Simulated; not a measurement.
# Ag, PBE: a self-consistent calculation at fixed positions

Program: an electronic-structure code (development build), plane waves with its own PAW datasets. The cell is a known structure type with other elements put in, at an estimated volume. It was generated, and needn't be a real material.

## Input

Lengths are in Å, energies in eV and positions fractional. Keys for the starting density, mixing and convergence are left out.

```yaml
crystal:
  lattice:
    - [0.0, 2.070646, 2.070646]
    - [2.070646, 0.0, 2.070646]
    - [2.070646, 2.070646, 0.0]
  atoms:
    - { symbol: Ag, position: [0.0, 0.0, 0.0] }
kpoints:
  mp_grid: { grid: [7, 7, 7], shift: [0.0, 0.0, 0.0] }
magnetization:
  spin_polarized: false
scf:
  occupations: { method: gaussian, width: 0.1579 }
  lower_state_search: "off"
hamiltonian:
  pseudopotentials: { kind: paw }
  xc: pbe
basis:
  ecutwfc: 420
```

## Result

- Free energy: -7590.6034 eV per cell, -7590.6034 eV per atom (its zero depends on the PAW datasets)
- Energy extrapolated to zero smearing: -7590.6027 eV per cell
- Valence electrons: 19
- k-points at the start of the run: 20
- Spin: not polarised

Electrons near each atom are the smooth valence density's integral over a sphere (radii in Å: Ag 1.40). The spheres may overlap, only waves up to 11 Å⁻¹ are summed, and the values aren't ionic charges.

| Atom | Electrons |
|---|---|
| Ag 1 | 18.06 |

Long-wave Fourier components of the smooth valence density, as its integral over the cell times exp(-iG·r), in electrons:

| h k l | d, Å | Re | Im |
|---|---|---|---|
| 0 0 1 | 2.391 | 10.3 | 0.00 |
| 0 1 0 | 2.391 | 10.3 | 0.00 |
| 1 0 0 | 2.391 | 10.3 | 0.00 |
| 1 1 1 | 2.391 | 10.3 | 0.00 |
| 0 1 1 | 2.071 | 8.76 | 0.00 |
| 1 0 1 | 2.071 | 8.76 | 0.00 |
| 1 1 0 | 2.071 | 8.76 | 0.00 |
| 0 1 -1 | 1.464 | 4.78 | 0.00 |
| 1 0 -1 | 1.464 | 4.78 | 0.00 |
| 1 1 2 | 1.464 | 4.78 | 0.00 |
| 1 2 1 | 1.464 | 4.78 | 0.00 |
| 1 -1 0 | 1.464 | 4.78 | 0.00 |
| 2 1 1 | 1.464 | 4.78 | 0.00 |
| 0 1 2 | 1.249 | 3.08 | 0.00 |

This state isn't known to be the ground state.
